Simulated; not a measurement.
# Sb2Mn2Eu, r2SCAN: a self-consistent calculation at fixed positions

Program: an electronic-structure code (development build), plane waves with its own PAW datasets. The cell is strained, with displaced atoms. It was generated, and needn't be a real material.

## Input

Lengths are in Å, energies in eV and positions fractional. Keys for the starting density, mixing and convergence are left out.

```yaml
crystal:
  lattice:
    - [4.572606, -0.000146, 0.008889]
    - [-2.28643, 3.999431, -0.02296]
    - [0.0149, -0.035835, 7.665502]
  atoms:
    - { symbol: Sb, position: [0.346383, 0.656326, 0.285057] }
    - { symbol: Sb, position: [0.591183, 0.237563, 0.746983] }
    - { symbol: Mn, position: [0.318786, 0.644677, 0.606743] }
    - { symbol: Mn, position: [0.69425, 0.364761, 0.372557] }
    - { symbol: Eu, position: [0.991722, 0.929564, 0.979254] }
kpoints:
  mp_grid: { grid: [5, 5, 3], shift: [0.0, 0.0, 0.5] }
magnetization:
  spin_polarized: false
scf:
  occupations: { method: gaussian, width: 0.035 }
  lower_state_search: standard
hamiltonian:
  pseudopotentials: { kind: paw }
  xc: r2scan
basis:
  ecutwfc: 500
```

## Result

- Free energy: -29575.6960 eV per cell, -5915.1392 eV per atom (its zero depends on the PAW datasets)
- Energy extrapolated to zero smearing: -29575.6919 eV per cell
- Valence electrons: 77
- k-points at the start of the run: 38
- Spin: not polarised

Electrons near each atom are the smooth valence density's integral over a sphere (radii in Å: Sb 1.40, Mn 1.40, Eu 1.40). The spheres may overlap, only waves up to 11 Å⁻¹ are summed, and the values aren't ionic charges.

| Atom | Electrons |
|---|---|
| Sb 1 | 13.26 |
| Sb 2 | 13.21 |
| Mn 3 | 14.20 |
| Mn 4 | 14.11 |
| Eu 5 | 14.63 |

Long-wave Fourier components of the smooth valence density, as its integral over the cell times exp(-iG·r), in electrons:

| h k l | d, Å | Re | Im |
|---|---|---|---|
| 0 0 1 | 7.665 | -9.03 | 0.96 |
| 0 1 0 | 3.999 | -9.81 | 3.70 |
| 1 -1 0 | 3.970 | -10.9 | -2.96 |
| 1 0 0 | 3.970 | -12.6 | -2.05 |
| 0 0 2 | 3.833 | -6.84 | 7.44 |
| 0 1 -1 | 3.559 | 15.8 | -6.76 |
| 1 -1 1 | 3.537 | 23.0 | -7.54 |
| 0 1 1 | 3.532 | 27.5 | 10.5 |
| 1 0 -1 | 3.527 | 18.0 | 4.55 |
| 1 0 1 | 3.523 | 19.1 | 1.35 |
| 1 -1 -1 | 3.514 | 14.5 | -6.49 |
| 0 1 -2 | 2.780 | -0.57 | 8.24 |
| 1 -1 2 | 2.768 | 29.4 | -0.64 |
| 1 0 -2 | 2.759 | 33.8 | -1.40 |

This state isn't known to be the ground state.
